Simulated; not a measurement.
# Ni2Si2Np, PBE: a self-consistent calculation at fixed positions

Program: an electronic-structure code (development build), plane waves with its own PAW datasets. The cell matches entry 1538026 of the Crystallography Open Database, at 1.016 times its volume per atom.

## Input

Lengths are in Å, energies in eV and positions fractional. Keys for the starting density, mixing and convergence are left out.

```yaml
crystal:
  lattice:
    - [0.0, 3.956343, 0.0]
    - [3.956343, 0.0, 0.0]
    - [1.978172, 1.978172, -4.758672]
  atoms:
    - { symbol: Ni, position: [0.75, 0.25, 0.5] }
    - { symbol: Ni, position: [0.25, 0.75, 0.5] }
    - { symbol: Si, position: [0.375, 0.375, 0.25] }
    - { symbol: Si, position: [0.625, 0.625, 0.75] }
    - { symbol: Np, position: [0.0, 0.0, 0.0] }
kpoints:
  mp_grid: { grid: [5, 5, 4], shift: [0.5, 0.5, 0.5] }
magnetization:
  spin_polarized: false
scf:
  occupations: { method: fermi_dirac }
  lower_state_search: "off"
hamiltonian:
  pseudopotentials: { kind: paw }
  xc: pbe
basis:
  ecutwfc: 420
```

## Result

- Free energy: -27517.9038 eV per cell, -5503.5808 eV per atom (its zero depends on the PAW datasets)
- Energy extrapolated to zero smearing: -27517.6810 eV per cell
- Valence electrons: 59
- k-points at the start of the run: 30
- Spin: not polarised

Electrons near each atom are the smooth valence density's integral over a sphere (radii in Å: Ni 1.38, Si 1.40, Np 1.40). The spheres may overlap, only waves up to 11 Å⁻¹ are summed, and the values aren't ionic charges.

| Atom | Electrons |
|---|---|
| Ni 1 | 18.04 |
| Ni 2 | 18.04 |
| Si 3 | 3.82 |
| Si 4 | 3.82 |
| Np 5 | 12.04 |

Long-wave Fourier components of the smooth valence density, as the integral over the cell of the density times exp(-iG·r), in electrons:

| h k l | d, Å | Re | Im |
|---|---|---|---|
| 0 0 1 | 4.759 | -21.5 | 0.00 |
| 0 1 0 | 3.653 | 5.83 | 0.00 |
| 0 1 1 | 3.653 | 5.83 | 0.00 |
| 1 0 0 | 3.653 | 5.83 | 0.00 |
| 1 0 1 | 3.653 | 5.83 | 0.00 |
| 1 1 1 | 2.798 | -18.9 | 0.00 |
| 1 -1 0 | 2.798 | -18.9 | 0.00 |
| 0 1 2 | 2.475 | 5.37 | 0.00 |
| 0 1 -1 | 2.475 | 5.37 | 0.00 |
| 1 0 2 | 2.475 | 5.37 | 0.00 |
| 1 0 -1 | 2.475 | 5.37 | 0.00 |
| 1 1 0 | 2.412 | 28.4 | 0.00 |
| 1 1 2 | 2.412 | 28.4 | 0.00 |
| 1 -1 1 | 2.412 | 28.4 | 0.00 |

This state isn't known to be the ground state. Spin polarisation was switched off, and a magnetic state may lie much lower.
